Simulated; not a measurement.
# Bi2VF4Lu, a composed functional: a self-consistent calculation at fixed positions

Program: an electronic-structure code (development build), plane waves with its own PAW datasets. The cell is a known structure type with other elements put in, then strained and with its atoms displaced. It was generated, and needn't be a real material.

## Input

Lengths are in Å, energies in eV and positions fractional. Keys for the starting density, mixing and convergence are left out.

```yaml
crystal:
  lattice:
    - [3.747283, -0.046772, 0.026277]
    - [-0.046772, 3.673337, -0.060773]
    - [0.064782, -0.149825, 9.535584]
  atoms:
    - { symbol: Bi, position: [0.491383, 0.503797, 0.745378] }
    - { symbol: Bi, position: [0.50398, 0.491536, 0.255283] }
    - { symbol: V, position: [0.993239, 0.002809, 0.495731] }
    - { symbol: F, position: [0.4973, 0.024401, 0.85983] }
    - { symbol: F, position: [0.996496, 0.499154, 0.867103] }
    - { symbol: F, position: [0.503976, 0.007003, 0.137896] }
    - { symbol: F, position: [0.983911, 0.51747, 0.137678] }
    - { symbol: Lu, position: [0.984822, 0.011081, 0.996021] }
kpoints:
  mp_grid: { grid: [5, 5, 2], shift: [0.0, 0.5, 0.5] }
magnetization:
  spin_polarized: false
scf:
  occupations: { method: gaussian, width: 0.0242 }
  lower_state_search: "off"
hamiltonian:
  pseudopotentials: { kind: paw }
  xc: { exchange: slater, correlation: none }
basis:
  ecutwfc: 420
```

## Result

- Free energy: -43898.0446 eV per cell, -5487.2556 eV per atom (its zero depends on the PAW datasets)
- Energy extrapolated to zero smearing: -43898.0436 eV per cell
- Valence electrons: 96
- k-points at the start of the run: 25
- Spin: not polarised

Electrons near each atom are the smooth valence density's integral over a sphere (radii in Å: Bi 1.40, V 1.40, F 0.96, Lu 1.40). The spheres may overlap, only waves up to 11 Å⁻¹ are summed, and the values aren't ionic charges.

| Atom | Electrons |
|---|---|
| Bi 1 | 12.99 |
| Bi 2 | 13.01 |
| V 3 | 11.48 |
| F 4 | 6.81 |
| F 5 | 6.81 |
| F 6 | 6.80 |
| F 7 | 6.80 |
| Lu 8 | 23.09 |

Long-wave Fourier components of the smooth valence density, as its integral over the cell times exp(-iG·r), in electrons:

| h k l | d, Å | Re | Im |
|---|---|---|---|
| 0 0 1 | 9.531 | 28.1 | 0.19 |
| 0 0 2 | 4.766 | 5.27 | 1.71 |
| 1 0 0 | 3.746 | 9.22 | 2.72 |
| 0 1 0 | 3.671 | 9.21 | -2.29 |
| 1 0 1 | 3.502 | 11.3 | 1.96 |
| 1 0 -1 | 3.471 | 8.88 | 1.78 |
| 0 1 -1 | 3.463 | 9.37 | -1.72 |
| 0 1 1 | 3.390 | 9.93 | -1.11 |
| 0 0 3 | 3.177 | -7.69 | 0.84 |
| 1 0 2 | 2.964 | 41.4 | 3.42 |
| 0 1 -2 | 2.954 | 38.6 | -2.09 |
| 1 0 -2 | 2.926 | 40.0 | 0.79 |
| 0 1 2 | 2.864 | 40.1 | 0.04 |
| 1 -1 0 | 2.655 | 16.9 | 1.03 |

This state isn't known to be the ground state.
